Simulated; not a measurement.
# Ni4Er2Si4, PBE: a self-consistent calculation at fixed positions

Program: an electronic-structure code (development build), plane waves with its own PAW datasets. The cell is a known structure type with other elements put in, at an estimated volume. It was generated, and needn't be a real material.

## Input

Lengths are in Å, energies in eV and positions fractional. Keys for the starting density, mixing and convergence are left out.

```yaml
crystal:
  lattice:
    - [1.88041346, 5.64124037, -5.01315604]
    - [3.76082691, 0.0, 0.0]
    - [-1.88041346, 1.88041346, 5.01315604]
  atoms:
    - { symbol: Ni, position: [0.125, 0.25, 0.625] }
    - { symbol: Ni, position: [0.625, 0.25, 0.125] }
    - { symbol: Ni, position: [0.375, 0.75, 0.875] }
    - { symbol: Ni, position: [0.875, 0.75, 0.375] }
    - { symbol: Er, position: [0.0, 0.0, 0.0] }
    - { symbol: Er, position: [0.5, 0.0, 0.5] }
    - { symbol: Si, position: [0.3125, 0.375, 0.0625] }
    - { symbol: Si, position: [0.8125, 0.375, 0.5625] }
    - { symbol: Si, position: [0.1875, 0.625, 0.4375] }
    - { symbol: Si, position: [0.6875, 0.625, 0.9375] }
kpoints:
  mp_grid: { grid: [3, 5, 4], shift: [0.5, 0.0, 0.5] }
magnetization:
  spin_polarized: true
scf:
  occupations: { method: fermi_dirac }
hamiltonian:
  pseudopotentials: { kind: paw }
  xc: pbe
basis:
  ecutwfc: 420
```

## Result

- Free energy: -50084.1881 eV per cell, -5008.4188 eV per atom (its zero depends on the PAW datasets)
- Energy extrapolated to zero smearing: -50083.9835 eV per cell
- Valence electrons: 132
- k-points at the start of the run: 30
- Spin: collinear
- Total spin moment of the cell: about 5.3 μB

Electrons near each atom are the smooth valence density's integral over a sphere (radii in Å: Ni 1.38, Er 1.40, Si 1.40). The spheres may overlap, only waves up to 11 Å⁻¹ are summed, and the values aren't ionic charges. The spin moments are the program's own, from other spheres that don't overlap.

| Atom | Electrons | Spin moment, μB |
|---|---|---|
| Ni 1 | 18.22 | 0.01 |
| Ni 2 | 18.22 | 0.01 |
| Ni 3 | 18.22 | 0.01 |
| Ni 4 | 18.22 | 0.01 |
| Er 5 | 20.09 | 2.64 |
| Er 6 | 20.09 | 2.64 |
| Si 7 | 3.89 | 0.00 |
| Si 8 | 3.89 | 0.00 |
| Si 9 | 3.89 | 0.00 |
| Si 10 | 3.89 | 0.00 |

Long-wave Fourier components of the smooth valence density, as its integral over the cell times exp(-iG·r), in electrons:

| h k l | d, Å | Re | Im |
|---|---|---|---|
| 1 0 -1 | 5.013 | -27.7 | 0.00 |
| 1 0 1 | 3.521 | 27.3 | 0.00 |
| 2 0 0 | 3.521 | 27.3 | 0.00 |
| 0 1 0 | 3.521 | 27.3 | 0.00 |
| 1 1 -1 | 3.521 | 27.3 | 0.00 |
| 1 -1 1 | 2.659 | -21.8 | 0.00 |
| 2 1 0 | 2.659 | -21.8 | 0.00 |
| 2 0 -2 | 2.507 | 72.2 | 0.00 |
| 0 0 2 | 2.498 | 26.8 | 0.00 |
| 3 0 -1 | 2.498 | 26.8 | 0.00 |
| 1 -1 -1 | 2.498 | 26.8 | 0.00 |
| 2 1 -2 | 2.498 | 26.8 | 0.00 |
| 0 1 -2 | 2.349 | 71.1 | 0.00 |
| 1 1 1 | 2.349 | 71.1 | 0.00 |

This state isn't known to be the ground state. An open f shell has many self-consistent states, and a run often ends in a higher one.
